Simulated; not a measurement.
# Zr2, PBE: a self-consistent calculation at fixed positions

Program: an electronic-structure code (development build), plane waves with its own PAW datasets. The system is an isolated atom, molecule or cluster in a periodic box.

## Input

Lengths are in Å, energies in eV and positions fractional. Keys for the starting density, mixing and convergence are left out.

```yaml
crystal:
  lattice:
    - [9.214316, 0.0, 0.0]
    - [0.0, 10.606338, 0.0]
    - [0.0, 0.0, 8.134847]
  atoms:
    - { symbol: Zr, position: [0.448915, 0.274092, 0.555854] }
    - { symbol: Zr, position: [0.436045, 0.125977, 0.206147] }
kpoints:
  mp_grid: { grid: [1, 1, 1], shift: [0.0, 0.0, 0.0] }
magnetization:
  spin_polarized: false
scf:
  occupations: { method: fermi_dirac }
  lower_state_search: "off"
hamiltonian:
  pseudopotentials: { kind: paw }
  xc: pbe
basis:
  ecutwfc: 420
```

## Result

- Free energy: -8356.3711 eV per cell, -4178.1856 eV per atom (its zero depends on the PAW datasets)
- Energy extrapolated to zero smearing: -8356.0242 eV per cell
- Valence electrons: 24
- k-points at the start of the run: 1
- Spin: not polarised

Electrons near each atom are the smooth valence density's integral over a sphere (radii in Å: Zr 1.40). The spheres may overlap, only waves up to 11 Å⁻¹ are summed, and the values aren't ionic charges.

| Atom | Electrons |
|---|---|
| Zr 1 | 9.80 |
| Zr 2 | 9.80 |

Long-wave Fourier components of the smooth valence density, as its integral over the cell times exp(-iG·r), in electrons:

| h k l | d, Å | Re | Im |
|---|---|---|---|
| 0 1 0 | 10.606 | 6.15 | -19.0 |
| 1 0 0 | 9.214 | -20.3 | -7.67 |
| 0 0 1 | 8.135 | -7.25 | -6.72 |
| 1 1 0 | 6.956 | -11.1 | 13.9 |
| 1 -1 0 | 6.956 | 0.88 | -18.5 |
| 0 1 1 | 6.455 | -0.55 | 0.31 |
| 0 1 -1 | 6.455 | 6.75 | 14.6 |
| 1 0 1 | 6.098 | 3.72 | 7.47 |
| 1 0 -1 | 6.098 | 8.99 | -3.66 |
| 0 2 0 | 5.303 | -8.94 | -6.49 |
| 1 1 1 | 5.287 | -0.18 | 0.03 |
| 1 1 -1 | 5.287 | -1.10 | -15.2 |
| 1 -1 1 | 5.287 | -10.2 | 10.0 |
| 1 -1 -1 | 5.287 | 0.80 | 0.94 |

This state isn't known to be the ground state.
